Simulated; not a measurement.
# Cs2FeF6Na, r2SCAN: a self-consistent calculation at fixed positions

Program: an electronic-structure code (development build), plane waves with its own PAW datasets. The cell is strained, with displaced atoms. It was generated, and needn't be a real material.

## Input

Lengths are in Å, energies in eV and positions fractional. Keys for the starting density, mixing and convergence are left out.

```yaml
crystal:
  lattice:
    - [-0.012786, 4.347684, 4.336359]
    - [4.386841, -0.031847, 4.35542]
    - [4.353337, 4.333241, 0.001658]
  atoms:
    - { symbol: Cs, position: [0.215159, 0.274304, 0.26119] }
    - { symbol: Cs, position: [0.739237, 0.764775, 0.750129] }
    - { symbol: Fe, position: [0.026372, 0.010072, 0.962095] }
    - { symbol: F, position: [0.781998, 0.208801, 0.231473] }
    - { symbol: F, position: [0.236094, 0.777699, 0.22791] }
    - { symbol: F, position: [0.239907, 0.787371, 0.7845] }
    - { symbol: F, position: [0.761282, 0.189495, 0.798562] }
    - { symbol: F, position: [0.197632, 0.201591, 0.785788] }
    - { symbol: F, position: [0.777244, 0.762086, 0.249827] }
    - { symbol: Na, position: [0.497459, 0.507747, 0.491129] }
kpoints:
  mp_grid: { grid: [4, 4, 4], shift: [0.5, 0.5, 0.0] }
magnetization:
  spin_polarized: false
scf:
  occupations: { method: fermi_dirac }
  lower_state_search: "off"
hamiltonian:
  pseudopotentials: { kind: paw }
  xc: r2scan
basis:
  ecutwfc: 500
```

## Result

- Free energy: -22212.9662 eV per cell, -2221.2966 eV per atom (its zero depends on the PAW datasets)
- Energy extrapolated to zero smearing: -22212.8435 eV per cell
- Valence electrons: 85
- k-points at the start of the run: 32
- Spin: not polarised

Electrons near each atom are the smooth valence density's integral over a sphere (radii in Å: Cs 1.40, Fe 1.40, F 0.96, Na 1.40). The spheres may overlap, only waves up to 11 Å⁻¹ are summed, and the values aren't ionic charges.

| Atom | Electrons |
|---|---|
| Cs 1 | 6.72 |
| Cs 2 | 6.72 |
| Fe 3 | 17.44 |
| F 4 | 6.71 |
| F 5 | 6.71 |
| F 6 | 6.78 |
| F 7 | 6.73 |
| F 8 | 6.91 |
| F 9 | 6.71 |
| Na 10 | 8.25 |

Long-wave Fourier components of the smooth valence density, as the integral over the cell of the density times exp(-iG·r), in electrons:

| h k l | d, Å | Re | Im |
|---|---|---|---|
| 0 1 0 | 5.066 | 14.8 | 0.37 |
| 1 0 0 | 5.037 | 12.6 | -1.91 |
| 1 1 1 | 5.017 | 13.9 | -0.05 |
| 0 0 1 | 5.015 | 11.6 | 2.02 |
| 0 1 1 | 4.376 | 23.9 | 4.68 |
| 1 0 1 | 4.356 | 23.3 | -0.62 |
| 1 1 0 | 4.345 | 23.7 | -4.97 |
| 1 -1 0 | 3.104 | 14.5 | 2.38 |
| 1 2 1 | 3.091 | 15.9 | -1.22 |
| 0 1 -1 | 3.082 | 14.9 | -8.19 |
| 1 0 -1 | 3.076 | 13.4 | -4.44 |
| 1 1 2 | 3.071 | 14.0 | 4.84 |
| 2 1 1 | 3.070 | 14.6 | -4.55 |
| 0 2 1 | 2.648 | 4.16 | 2.26 |

This state isn't known to be the ground state. Spin polarisation was switched off, and a magnetic state may lie much lower.
